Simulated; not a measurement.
# Ni5Pu, a composed functional: a self-consistent calculation at fixed positions

Program: an electronic-structure code (development build), plane waves with its own PAW datasets. The cell matches entry 1522813 of the Crystallography Open Database, at 1.026 times its volume per atom.

## Input

Lengths are in Å, energies in eV and positions fractional. Keys for the starting density, mixing and convergence are left out.

```yaml
crystal:
  lattice:
    - [2.458173, 4.257676, 0.0]
    - [-2.458173, 4.257676, 0.0]
    - [0.0, 0.0, 4.00367]
  atoms:
    - { symbol: Ni, position: [0.5, 0.5, 0.5] }
    - { symbol: Ni, position: [0.5, 0.0, 0.5] }
    - { symbol: Ni, position: [0.0, 0.5, 0.5] }
    - { symbol: Pu, position: [0.0, 0.0, 0.0] }
    - { symbol: Ni, position: [0.3333, 0.3334, 0.0] }
    - { symbol: Ni, position: [0.6666, 0.6667, 0.0] }
kpoints:
  mp_grid: { grid: [3, 3, 3], shift: [0, 0, 0] }
magnetization:
  spin_polarized: false
scf:
  occupations: { method: cold, width: 0.1058 }
hamiltonian:
  pseudopotentials: { kind: paw }
  xc: { preset: r2scan0, exx: 0.099 }
basis:
  ecutwfc: 500
```

## Result

The hybrid ran on the mesh above. Its free energy and density were then corrected to a 4×4×5 mesh, by adding the change that an r2SCAN run showed between the two meshes.

- Free energy: -44293.2579 eV per cell, -7382.2096 eV per atom (its zero depends on the PAW datasets)
- Valence electrons: 106
- Spin: not polarised

Electrons near each atom are the smooth valence density's integral over a sphere (radii in Å: Ni 1.38, Pu 1.40). The spheres may overlap, only waves up to 11 Å⁻¹ are summed, and the values aren't ionic charges.

| Atom | Electrons |
|---|---|
| Ni 1 | 17.91 |
| Ni 2 | 17.90 |
| Ni 3 | 17.91 |
| Pu 4 | 13.15 |
| Ni 5 | 17.96 |
| Ni 6 | 17.96 |

Long-wave Fourier components of the smooth valence density, as the integral over the cell of the density times exp(-iG·r), in electrons:

| h k l | d, Å | Re | Im |
|---|---|---|---|
| 0 1 0 | 4.258 | -20.6 | 0.00 |
| 1 0 0 | 4.258 | -20.6 | 0.00 |
| 1 1 0 | 4.258 | -20.6 | 0.00 |
| 0 0 1 | 4.004 | -5.23 | 0.00 |
| 0 1 1 | 2.917 | 7.06 | 0.00 |
| 0 1 -1 | 2.917 | 7.06 | 0.00 |
| 1 0 1 | 2.917 | 7.05 | 0.00 |
| 1 0 -1 | 2.917 | 7.06 | 0.00 |
| 1 1 1 | 2.917 | 7.06 | 0.00 |
| 1 1 -1 | 2.917 | 7.06 | 0.00 |
| 1 -1 0 | 2.458 | 17.5 | 0.02 |
| 2 1 0 | 2.458 | 17.5 | 0.01 |
| 1 2 0 | 2.458 | 17.5 | -0.01 |
| 0 2 0 | 2.129 | 26.1 | 0.01 |

This state isn't known to be the ground state. Spin polarisation was switched off, and a magnetic state may lie much lower.
